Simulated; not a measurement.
# Mg2Fe4O8, a composed functional: a self-consistent calculation at fixed positions

Program: an electronic-structure code (development build), plane waves with its own PAW datasets. The cell is disordered. It was generated, and needn't be a real material.

## Input

Lengths are in Å, energies in eV and positions fractional. Keys for the starting density, mixing and convergence are left out.

```yaml
crystal:
  lattice:
    - [5.889682, 0.077785, 0.761414]
    - [-0.022759, 5.576912, -0.221933]
    - [0.995045, -0.736137, 4.84143]
  atoms:
    - { symbol: Mg, position: [0.717792, 0.675277, 0.073279] }
    - { symbol: Mg, position: [0.224963, 0.670825, 0.986593] }
    - { symbol: Fe, position: [0.411229, 0.296112, 0.143539] }
    - { symbol: Fe, position: [0.971016, 0.195808, 0.57805] }
    - { symbol: Fe, position: [0.321777, 0.871783, 0.5118] }
    - { symbol: Fe, position: [0.893758, 0.724583, 0.517145] }
    - { symbol: O, position: [0.601959, 0.477352, 0.627587] }
    - { symbol: O, position: [0.700448, 0.014238, 0.88833] }
    - { symbol: O, position: [0.655529, 0.087892, 0.287878] }
    - { symbol: O, position: [0.027928, 0.377295, 0.208203] }
    - { symbol: O, position: [0.180905, 0.180786, 0.878713] }
    - { symbol: O, position: [0.33526, 0.344917, 0.613703] }
    - { symbol: O, position: [0.957651, 0.991359, 0.030782] }
    - { symbol: O, position: [0.809325, 0.275939, 0.051379] }
kpoints:
  mp_grid: { grid: [3, 4, 4], shift: [0.0, 0.0, 0.0] }
magnetization:
  spin_polarized: false
scf:
  occupations: { method: tetrahedron }
  lower_state_search: "off"
hamiltonian:
  pseudopotentials: { kind: paw }
  xc: { exchange: r2scan, correlation: pbe }
basis:
  ecutwfc: 500
```

## Result

- Free energy: -26304.1820 eV per cell, -1878.8701 eV per atom (its zero depends on the PAW datasets)
- Valence electrons: 132
- k-points at the start of the run: 26
- Spin: not polarised

Electrons near each atom are the smooth valence density's integral over a sphere (radii in Å: Mg 1.40, Fe 1.40, O 0.95). The spheres may overlap, only waves up to 11 Å⁻¹ are summed, and the values aren't ionic charges.

| Atom | Electrons |
|---|---|
| Mg 1 | 9.05 |
| Mg 2 | 9.01 |
| Fe 3 | 15.29 |
| Fe 4 | 15.23 |
| Fe 5 | 15.22 |
| Fe 6 | 15.38 |
| O 7 | 5.46 |
| O 8 | 5.55 |
| O 9 | 5.48 |
| O 10 | 5.58 |
| O 11 | 5.53 |
| O 12 | 5.48 |
| O 13 | 5.53 |
| O 14 | 5.55 |

Long-wave Fourier components of the smooth valence density, as its integral over the cell times exp(-iG·r), in electrons:

| h k l | d, Å | Re | Im |
|---|---|---|---|
| 1 0 0 | 5.614 | 9.49 | -0.13 |
| 0 1 0 | 5.471 | 4.73 | -9.66 |
| 0 0 1 | 4.641 | -4.88 | -3.48 |
| 1 0 1 | 4.339 | -6.43 | 11.3 |
| 1 1 0 | 4.059 | 0.90 | 2.32 |
| 0 1 -1 | 3.946 | -2.70 | -14.8 |
| 1 -1 0 | 3.791 | 9.87 | -1.13 |
| 1 -1 1 | 3.643 | -0.40 | 12.4 |
| 0 1 1 | 3.237 | -10.2 | -5.06 |
| 1 1 1 | 3.199 | 11.9 | 24.5 |
| 1 0 -1 | 3.113 | -11.2 | -5.41 |
| 1 1 -1 | 2.929 | -9.93 | 7.62 |
| 2 0 1 | 2.848 | -12.1 | -23.4 |
| 2 0 0 | 2.807 | -5.97 | 21.5 |

This state isn't known to be the ground state.
